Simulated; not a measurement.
# Ni2N2, PBE: a self-consistent calculation at fixed positions

Program: an electronic-structure code (development build), plane waves with its own PAW datasets. The cell is a known structure type with other elements put in, at an estimated volume. It was generated, and needn't be a real material.

## Input

Lengths are in Å, energies in eV and positions fractional. Keys for the starting density, mixing and convergence are left out.

```yaml
crystal:
  lattice:
    - [1.3767278, 2.3845565, 0.0]
    - [-1.3767278, 2.3845565, 0.0]
    - [0.0, 0.0, 7.15247805]
  atoms:
    - { symbol: Ni, position: [0.0, 0.0, 0.5], spin: 2, spin_axis: [1.0, 0.0, 0.0] }
    - { symbol: Ni, position: [0.3333, 0.3334, 0.0], spin: 2, spin_axis: [1.0, 0.0, 0.0] }
    - { symbol: "N", position: [0.0, 0.0, 0.0] }
    - { symbol: "N", position: [0.3333, 0.3334, 0.5] }
kpoints:
  mp_grid: { grid: [7, 7, 3], shift: [0.0, 0.0, 0.0] }
magnetization:
  noncollinear: true
  spin_orbit: false
  spin_spiral: { q: [-0.074, 0.334, 0.001] }
scf:
  occupations: { method: methfessel_paxton, width: 0.1413 }
hamiltonian:
  pseudopotentials: { kind: paw }
  xc: pbe
basis:
  ecutwfc: 420
```

## Result

- Free energy: -12440.9989 eV per cell, -3110.2497 eV per atom (its zero depends on the PAW datasets)
- Energy extrapolated to zero smearing: -12440.9982 eV per cell
- Valence electrons: 46
- k-points at the start of the run: 74
- Spin: spinor wavefunctions, with every site's spin moment under 0.01 μB

Electrons near each atom are the smooth valence density's integral over a sphere (radii in Å: Ni 1.38, N 1.02). The spheres may overlap, only waves up to 11 Å⁻¹ are summed, and the values aren't ionic charges.

| Atom | Electrons |
|---|---|
| Ni 1 | 20.34 |
| Ni 2 | 20.34 |
| N 3 | 5.76 |
| N 4 | 5.76 |

Long-wave Fourier components of the smooth valence density, as its integral over the cell times exp(-iG·r), in electrons:

| h k l | d, Å | Re | Im |
|---|---|---|---|
| 0 0 2 | 3.576 | 36.5 | 0.00 |
| 0 1 0 | 2.385 | 7.30 | -12.7 |
| 1 1 0 | 2.385 | 7.31 | 12.7 |
| 1 0 0 | 2.385 | 7.31 | -12.7 |
| 0 1 1 | 2.262 | -13.4 | -7.74 |
| 0 1 -1 | 2.262 | -13.4 | -7.74 |
| 1 1 1 | 2.262 | -13.4 | 7.74 |
| 1 1 -1 | 2.262 | -13.4 | 7.74 |
| 1 0 1 | 2.262 | -13.4 | -7.75 |
| 1 0 -1 | 2.262 | -13.4 | -7.75 |
| 0 1 2 | 1.984 | 6.22 | -10.8 |
| 0 1 -2 | 1.984 | 6.22 | -10.8 |
| 1 1 2 | 1.984 | 6.22 | 10.8 |
| 1 1 -2 | 1.984 | 6.22 | 10.8 |

This state isn't known to be the ground state.
